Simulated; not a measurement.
# Mg2Sn2Ni4, r2SCAN: a self-consistent calculation at fixed positions

Program: an electronic-structure code (development build), plane waves with its own PAW datasets. The cell is strained, with displaced atoms. It was generated, and needn't be a real material.

## Input

Lengths are in Å, energies in eV and positions fractional. Keys for the starting density, mixing and convergence are left out.

```yaml
crystal:
  lattice:
    - [-3.032151, 0.00147, 3.045636]
    - [2.951479, 0.034253, 2.964964]
    - [0.032783, 5.970429, 0.035723]
  atoms:
    - { symbol: Mg, position: [0.021418, 0.014153, 0.48436] }
    - { symbol: Mg, position: [0.523188, 0.442245, 0.01415] }
    - { symbol: Sn, position: [0.960264, 0.08014, 0.030079] }
    - { symbol: Sn, position: [0.480133, 0.550562, 0.557584] }
    - { symbol: Ni, position: [0.983953, 0.561169, 0.232455] }
    - { symbol: Ni, position: [0.475765, 0.032454, 0.747986] }
    - { symbol: Ni, position: [0.953095, 0.500746, 0.717831] }
    - { symbol: Ni, position: [0.54311, 0.988007, 0.250022] }
kpoints:
  mp_grid: { grid: [4, 4, 3], shift: [0.5, 0.5, 0.0] }
magnetization:
  spin_polarized: false
scf:
  occupations: { method: fermi_dirac }
  lower_state_search: "off"
hamiltonian:
  pseudopotentials: { kind: paw }
  xc: r2scan
basis:
  ecutwfc: 500
```

## Result

- Free energy: -39309.7601 eV per cell, -4913.7200 eV per atom (its zero depends on the PAW datasets)
- Energy extrapolated to zero smearing: -39309.6895 eV per cell
- Valence electrons: 120
- k-points at the start of the run: 24
- Spin: not polarised

Electrons near each atom are the smooth valence density's integral over a sphere (radii in Å: Mg 1.40, Sn 1.40, Ni 1.38). The spheres may overlap, only waves up to 11 Å⁻¹ are summed, and the values aren't ionic charges.

| Atom | Electrons |
|---|---|
| Mg 1 | 9.51 |
| Mg 2 | 9.63 |
| Sn 3 | 12.82 |
| Sn 4 | 12.79 |
| Ni 5 | 17.98 |
| Ni 6 | 18.02 |
| Ni 7 | 18.07 |
| Ni 8 | 18.04 |

Long-wave Fourier components of the smooth valence density, as the integral over the cell of the density times exp(-iG·r), in electrons:

| h k l | d, Å | Re | Im |
|---|---|---|---|
| 0 0 1 | 5.970 | -1.16 | 0.06 |
| 1 0 0 | 4.298 | -0.22 | 9.35 |
| 0 1 0 | 4.183 | 0.51 | -1.47 |
| 1 0 1 | 3.489 | 5.55 | -1.31 |
| 1 0 -1 | 3.487 | -3.03 | 10.9 |
| 0 1 1 | 3.452 | 9.95 | -14.2 |
| 0 1 -1 | 3.400 | -4.69 | -2.58 |
| 1 1 0 | 3.004 | -23.5 | -0.39 |
| 1 -1 0 | 2.991 | -24.2 | -5.29 |
| 0 0 2 | 2.985 | -25.6 | -17.1 |
| 1 1 1 | 2.697 | 10.8 | 3.56 |
| 1 -1 -1 | 2.686 | -6.64 | -0.30 |
| 1 1 -1 | 2.671 | -7.69 | 3.63 |
| 1 -1 1 | 2.662 | 5.72 | -1.38 |

This state isn't known to be the ground state. Spin polarisation was switched off, and a magnetic state may lie much lower.
